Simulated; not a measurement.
# Ta2S6Zn2, a composed functional: a self-consistent calculation at fixed positions

Program: an electronic-structure code (development build), plane waves with its own PAW datasets. The cell is a known structure type with other elements put in, then strained and with its atoms displaced. It was generated, and needn't be a real material.

## Input

Lengths are in Å, energies in eV and positions fractional. Keys for the starting density, mixing and convergence are left out.

```yaml
crystal:
  lattice:
    - [3.430846, 0.036319, 0.002983]
    - [1.639779, -6.905692, -0.042626]
    - [-0.006847, -0.048624, -7.843323]
  atoms:
    - { symbol: Ta, position: [0.353541, 0.449226, 0.74174] }
    - { symbol: Ta, position: [0.765119, 0.502292, 0.252421] }
    - { symbol: S, position: [0.885292, 0.226376, 0.747249] }
    - { symbol: S, position: [0.120333, 0.787044, 0.241044] }
    - { symbol: Zn, position: [0.956659, 0.986133, 0.49221] }
    - { symbol: Zn, position: [0.031835, 0.008095, 0.019332] }
    - { symbol: S, position: [0.726321, 0.679872, 0.574096] }
    - { symbol: S, position: [0.29044, 0.343208, 0.072898] }
    - { symbol: S, position: [0.34714, 0.349427, 0.425606] }
    - { symbol: S, position: [0.684003, 0.656927, 0.939932] }
kpoints:
  mp_grid: { grid: [5, 3, 3], shift: [0.0, 0.0, 0.5] }
magnetization:
  spin_polarized: false
scf:
  occupations: { method: methfessel_paxton, width: 0.0168 }
  lower_state_search: "off"
hamiltonian:
  pseudopotentials: { kind: paw }
  xc: { exchange: { pbe: 0.72, rpw86: 0.28 }, correlation: lda }
basis:
  ecutwfc: 420
```

## Result

- Free energy: -32336.8188 eV per cell, -3233.6819 eV per atom (its zero depends on the PAW datasets)
- Energy extrapolated to zero smearing: -32336.8188 eV per cell
- Valence electrons: 86
- k-points at the start of the run: 23
- Spin: not polarised

Electrons near each atom are the smooth valence density's integral over a sphere (radii in Å: Ta 1.40, S 1.32, Zn 1.40). The spheres may overlap, only waves up to 11 Å⁻¹ are summed, and the values aren't ionic charges.

| Atom | Electrons |
|---|---|
| Ta 1 | 11.38 |
| Ta 2 | 11.28 |
| S 3 | 5.76 |
| S 4 | 5.49 |
| Zn 5 | 11.01 |
| Zn 6 | 11.03 |
| S 7 | 5.40 |
| S 8 | 5.54 |
| S 9 | 5.62 |
| S 10 | 5.37 |

Long-wave Fourier components of the smooth valence density, as its integral over the cell times exp(-iG·r), in electrons:

| h k l | d, Å | Re | Im |
|---|---|---|---|
| 0 0 1 | 7.843 | -0.42 | -2.28 |
| 0 1 0 | 6.922 | -8.75 | -2.47 |
| 0 1 1 | 5.223 | 5.76 | -2.33 |
| 0 1 -1 | 5.158 | -5.42 | -0.03 |
| 0 0 2 | 3.921 | 3.93 | -2.89 |
| 0 2 0 | 3.461 | 19.6 | 6.10 |
| 0 1 2 | 3.430 | 26.9 | 2.12 |
| 0 1 -2 | 3.394 | 26.2 | 4.27 |
| 1 0 0 | 3.346 | 13.8 | 2.40 |
| 1 1 0 | 3.313 | 16.0 | 1.19 |
| 0 2 1 | 3.181 | 2.17 | -6.41 |
| 0 2 -1 | 3.152 | -2.27 | 0.31 |
| 1 0 -1 | 3.083 | -3.24 | 1.25 |
| 1 0 1 | 3.073 | 4.25 | -10.0 |

This state isn't known to be the ground state.
